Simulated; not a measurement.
# O6CoReSr2, PBE +U: a self-consistent calculation at fixed positions

Program: an electronic-structure code (development build), plane waves with its own PAW datasets. The cell is strained, with displaced atoms. It was generated, and needn't be a real material.

## Input

Lengths are in Å, energies in eV and positions fractional. Keys for the starting density, mixing and convergence are left out.

```yaml
crystal:
  lattice:
    - [0.056436, 5.747306, 0.091542]
    - [5.669472, 0.056436, -0.131445]
    - [2.956895, 2.836448, -4.050238]
  atoms:
    - { symbol: O, position: [0.221558, 0.28213, 0.003086], spin: 0.6 }
    - { symbol: O, position: [0.286492, 0.765661, 0.012508], spin: 0.6 }
    - { symbol: O, position: [0.777488, 0.711939, 0.995095], spin: 0.6 }
    - { symbol: O, position: [0.710493, 0.228555, 0.994567], spin: 0.6 }
    - { symbol: Co, position: [1.0e-06, 0.996053, 0.000954], spin: 1.0 }
    - { symbol: Re, position: [0.49669, 0.498598, 0.997727], spin: -0.42 }
    - { symbol: Sr, position: [0.753968, 0.254895, 0.495227], spin: 0.6 }
    - { symbol: Sr, position: [0.250013, 0.746364, 0.506429], spin: 0.6 }
    - { symbol: O, position: [0.255988, 0.262659, 0.48378], spin: 0.6 }
    - { symbol: O, position: [0.74217, 0.736857, 0.51776], spin: 0.6 }
kpoints:
  mp_grid: { grid: [4, 4, 5], shift: [0.0, 0.5, 0.5] }
magnetization:
  spin_polarized: true
scf:
  occupations: { method: fermi_dirac }
  lower_state_search: "off"
hamiltonian:
  pseudopotentials: { kind: paw }
  xc: pbe
  hubbard:
    projectors: all-electron-ortho-atomic
    sites:
      - { species: Co, l: d, u_eff: 3.9 }
      - { species: Re, l: d, u_eff: 0.56 }
    double_counting: amf
basis:
  ecutwfc: 420
```

## Result

- Free energy: -26494.5151 eV per cell, -2649.4515 eV per atom (its zero depends on the PAW datasets)
- Valence electrons: 88
- Spin: collinear
- Total spin moment of the cell: about 2.0 μB

Electrons near each atom are the smooth valence density's integral over a sphere (radii in Å: O 0.95, Co 1.39, Re 1.40, Sr 1.40). The spheres may overlap, only waves up to 11 Å⁻¹ are summed, and the values aren't ionic charges. The spin moments are the program's own, from other spheres that don't overlap.

| Atom | Electrons | Spin moment, μB |
|---|---|---|
| O 1 | 5.69 | 0.05 |
| O 2 | 5.71 | 0.03 |
| O 3 | 5.68 | 0.04 |
| O 4 | 5.70 | 0.03 |
| Co 5 | 16.46 | 0.87 |
| Re 6 | 14.29 | 0.43 |
| Sr 7 | 8.01 | 0.00 |
| Sr 8 | 8.01 | 0.00 |
| O 9 | 5.70 | 0.05 |
| O 10 | 5.71 | 0.05 |

Long-wave Fourier components of the smooth valence density, as the integral over the cell of the density times exp(-iG·r), in electrons:

| h k l | d, Å | Re | Im |
|---|---|---|---|
| 1 0 0 | 4.750 | 2.47 | -0.25 |
| 0 1 1 | 4.738 | 2.26 | -0.04 |
| 1 0 1 | 4.605 | 1.64 | -0.39 |
| 0 1 0 | 4.533 | 1.20 | 0.24 |
| 1 1 1 | 4.076 | 21.3 | 0.79 |
| 0 0 1 | 4.025 | 22.3 | 0.01 |
| 1 -1 0 | 3.992 | 21.4 | -0.14 |
| 1 -1 -1 | 2.917 | 19.4 | -0.66 |
| 1 1 2 | 2.879 | 18.9 | -0.03 |
| 2 0 1 | 2.872 | 21.5 | 0.08 |
| 1 1 0 | 2.849 | 19.1 | 0.35 |
| 0 2 1 | 2.832 | 20.8 | 0.18 |
| 1 -1 1 | 2.758 | 18.6 | -0.11 |
| 0 1 2 | 2.470 | 5.82 | -0.22 |

This state isn't known to be the ground state.
